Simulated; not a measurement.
# Bi4Pt6S4, revPBE: a self-consistent calculation at fixed positions

Program: an electronic-structure code (development build), plane waves with its own PAW datasets. The cell is strained, with displaced atoms. It was generated, and needn't be a real material.

## Input

Lengths are in Å, energies in eV and positions fractional. Keys for the starting density, mixing and convergence are left out.

```yaml
crystal:
  lattice:
    - [-4.274631, 4.504588, 4.291626]
    - [4.166985, -4.445453, 4.124845]
    - [4.199112, 4.369934, -4.23249]
  atoms:
    - { symbol: Bi, position: [0.494946, 0.991941, 0.487474] }
    - { symbol: Bi, position: [0.006244, 0.011876, 0.015284] }
    - { symbol: Bi, position: [0.004319, 0.492331, 0.489377] }
    - { symbol: Bi, position: [0.492963, 0.498507, 0.990603] }
    - { symbol: Pt, position: [0.263944, 0.533246, 0.307489] }
    - { symbol: Pt, position: [0.744922, 0.973446, 0.235122] }
    - { symbol: Pt, position: [0.28753, 0.247679, 0.54521] }
    - { symbol: Pt, position: [0.210607, 0.746608, 0.962136] }
    - { symbol: Pt, position: [0.546945, 0.289819, 0.246897] }
    - { symbol: Pt, position: [0.958729, 0.221848, 0.748461] }
    - { symbol: S, position: [0.936428, 0.508595, 0.998848] }
    - { symbol: S, position: [0.981705, 0.932909, 0.489626] }
    - { symbol: S, position: [0.554404, 0.550746, 0.546528] }
    - { symbol: S, position: [0.496084, 0.010086, 0.962133] }
kpoints:
  mp_grid: { grid: [3, 3, 3], shift: [0.5, 0.0, 0.0] }
magnetization:
  spin_polarized: false
scf:
  occupations: { method: fermi_dirac }
  lower_state_search: "off"
hamiltonian:
  pseudopotentials: { kind: paw }
  xc: revpbe
basis:
  ecutwfc: 420
```

## Result

- Free energy: -128449.4880 eV per cell, -9174.9634 eV per atom (its zero depends on the PAW datasets)
- Energy extrapolated to zero smearing: -128449.4238 eV per cell
- Valence electrons: 192
- k-points at the start of the run: 14
- Spin: not polarised

Electrons near each atom are the smooth valence density's integral over a sphere (radii in Å: Bi 1.40, Pt 1.40, S 1.32). The spheres may overlap, only waves up to 11 Å⁻¹ are summed, and the values aren't ionic charges.

| Atom | Electrons |
|---|---|
| Bi 1 | 12.75 |
| Bi 2 | 12.69 |
| Bi 3 | 12.76 |
| Bi 4 | 12.75 |
| Pt 5 | 17.04 |
| Pt 6 | 17.01 |
| Pt 7 | 17.03 |
| Pt 8 | 17.06 |
| Pt 9 | 17.22 |
| Pt 10 | 16.99 |
| S 11 | 5.37 |
| S 12 | 5.42 |
| S 13 | 5.52 |
| S 14 | 5.64 |

Long-wave Fourier components of the smooth valence density, as its integral over the cell times exp(-iG·r), in electrons:

| h k l | d, Å | Re | Im |
|---|---|---|---|
| 1 0 0 | 6.146 | -1.68 | -19.8 |
| 1 -1 0 | 6.139 | -1.60 | 21.7 |
| 0 1 -1 | 6.065 | -0.27 | 21.8 |
| 0 0 1 | 6.034 | -3.68 | -22.2 |
| 1 0 -1 | 6.008 | -2.37 | -21.1 |
| 0 1 0 | 5.857 | -1.31 | -22.2 |
| 1 -1 1 | 4.436 | 2.50 | -3.98 |
| 1 1 -1 | 4.207 | 3.11 | -0.66 |
| 1 -1 -1 | 4.182 | 1.08 | -5.52 |
| 2 -1 0 | 3.607 | -10.3 | 24.2 |
| 1 -2 1 | 3.541 | -9.85 | -23.6 |
| 0 1 -2 | 3.532 | 11.8 | 31.7 |
| 1 0 1 | 3.532 | 12.4 | 27.0 |
| 2 0 -1 | 3.516 | 14.6 | -26.5 |

This state isn't known to be the ground state.
